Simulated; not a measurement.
# YSe, a composed functional: a self-consistent calculation at fixed positions

Program: an electronic-structure code (development build), plane waves with its own PAW datasets. The cell is a known structure type with other elements put in, then strained and with its atoms displaced. It was generated, and needn't be a real material.

## Input

Lengths are in Å, energies in eV and positions fractional. Keys for the starting density, mixing and convergence are left out.

```yaml
crystal:
  lattice:
    - [0.011723, 2.877689, 2.844746]
    - [2.886797, -0.010552, 2.867021]
    - [2.875205, 2.888372, 0.00104]
  atoms:
    - { symbol: "Y", position: [0.45096, 0.558297, 0.466872] }
    - { symbol: Se, position: [0.97663, 0.999743, 0.020885] }
kpoints:
  mp_grid: { grid: [6, 5, 5], shift: [0.0, 0.0, 0.5] }
magnetization:
  spin_polarized: false
scf:
  occupations: { method: fermi_dirac }
  lower_state_search: "off"
hamiltonian:
  pseudopotentials: { kind: paw }
  xc: { exchange: { slater: 0.84, rpbe: 0.16 }, correlation: pbesol }
basis:
  ecutwfc: 420
```

## Result

- Free energy: -9109.6628 eV per cell, -4554.8314 eV per atom (its zero depends on the PAW datasets)
- Energy extrapolated to zero smearing: -9109.6417 eV per cell
- Valence electrons: 27
- k-points at the start of the run: 76
- Spin: not polarised

Electrons near each atom are the smooth valence density's integral over a sphere (radii in Å: Y 1.40, Se 1.40). The spheres may overlap, only waves up to 11 Å⁻¹ are summed, and the values aren't ionic charges.

| Atom | Electrons |
|---|---|
| Y 1 | 8.96 |
| Se 2 | 15.20 |

Long-wave Fourier components of the smooth valence density, as its integral over the cell times exp(-iG·r), in electrons:

| h k l | d, Å | Re | Im |
|---|---|---|---|
| 0 1 0 | 3.334 | 6.15 | 2.15 |
| 1 1 1 | 3.318 | 5.82 | -0.68 |
| 0 0 1 | 3.316 | 5.77 | -2.75 |
| 1 0 0 | 3.300 | 5.91 | -0.08 |
| 1 0 1 | 2.888 | 14.9 | 2.65 |
| 0 1 1 | 2.875 | 15.4 | -2.15 |
| 1 1 0 | 2.855 | 15.3 | 1.26 |
| 0 1 -1 | 2.038 | 10.3 | -0.52 |
| 1 1 2 | 2.038 | 10.6 | 0.11 |
| 1 -1 0 | 2.038 | 10.1 | 2.96 |
| 1 2 1 | 2.034 | 10.8 | -0.47 |
| 2 1 1 | 2.023 | 10.3 | 2.55 |
| 1 0 -1 | 2.018 | 10.4 | 2.45 |
| 1 -1 1 | 1.744 | 5.35 | -1.50 |

This state isn't known to be the ground state.
